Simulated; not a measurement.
# LiO2, a composed functional: a self-consistent calculation at fixed positions

Program: an electronic-structure code (development build), plane waves with its own PAW datasets. The cell is disordered. It was generated, and needn't be a real material.

## Input

Lengths are in Å, energies in eV and positions fractional. Keys for the starting density, mixing and convergence are left out.

```yaml
crystal:
  lattice:
    - [2.745773, -0.117905, 0.539972]
    - [-0.826614, 2.956155, -0.394035]
    - [-0.325025, -0.540079, 3.525061]
  atoms:
    - { symbol: Li, position: [0.26661, 0.438121, 0.428099] }
    - { symbol: O, position: [0.67637, 0.109084, 0.738454] }
    - { symbol: O, position: [0.629013, 0.934942, 0.130817] }
kpoints:
  mp_grid: { grid: [7, 6, 5], shift: [0.0, 0.0, 0.5] }
magnetization:
  spin_polarized: false
scf:
  occupations: { method: fermi_dirac }
  lower_state_search: "off"
hamiltonian:
  pseudopotentials: { kind: paw }
  xc: { exchange: r2scan, correlation: pbe }
basis:
  ecutwfc: 500
```

## Result

- Free energy: -1338.2117 eV per cell, -446.0706 eV per atom (its zero depends on the PAW datasets)
- Energy extrapolated to zero smearing: -1338.1804 eV per cell
- Valence electrons: 15
- k-points at the start of the run: 106
- Spin: not polarised

Electrons near each atom are the smooth valence density's integral over a sphere (radii in Å: Li 1.40, O 0.95). The spheres may overlap, only waves up to 11 Å⁻¹ are summed, and the values aren't ionic charges.

| Atom | Electrons |
|---|---|
| Li 1 | 3.22 |
| O 2 | 5.43 |
| O 3 | 5.44 |

Long-wave Fourier components of the smooth valence density, as its integral over the cell times exp(-iG·r), in electrons:

| h k l | d, Å | Re | Im |
|---|---|---|---|
| 0 0 1 | 3.470 | 1.07 | 0.37 |
| 0 1 0 | 2.851 | 5.34 | -1.66 |
| 1 0 0 | 2.646 | -4.61 | 4.57 |
| 0 1 -1 | 2.493 | 0.20 | 0.81 |
| 1 -1 0 | 2.336 | -3.57 | 6.12 |
| 1 -1 1 | 2.159 | 0.39 | -1.78 |
| 1 0 1 | 2.135 | -2.99 | 2.99 |
| 1 0 -1 | 2.075 | 0.61 | 2.34 |
| 0 1 1 | 1.995 | 5.19 | 2.29 |
| 1 -1 -1 | 1.774 | -2.20 | 2.16 |
| 0 0 2 | 1.735 | -1.85 | -1.82 |
| 1 1 0 | 1.694 | -1.84 | 4.15 |
| 0 1 -2 | 1.656 | -3.82 | 4.45 |
| 1 1 -1 | 1.596 | -0.14 | -2.69 |

This state isn't known to be the ground state.
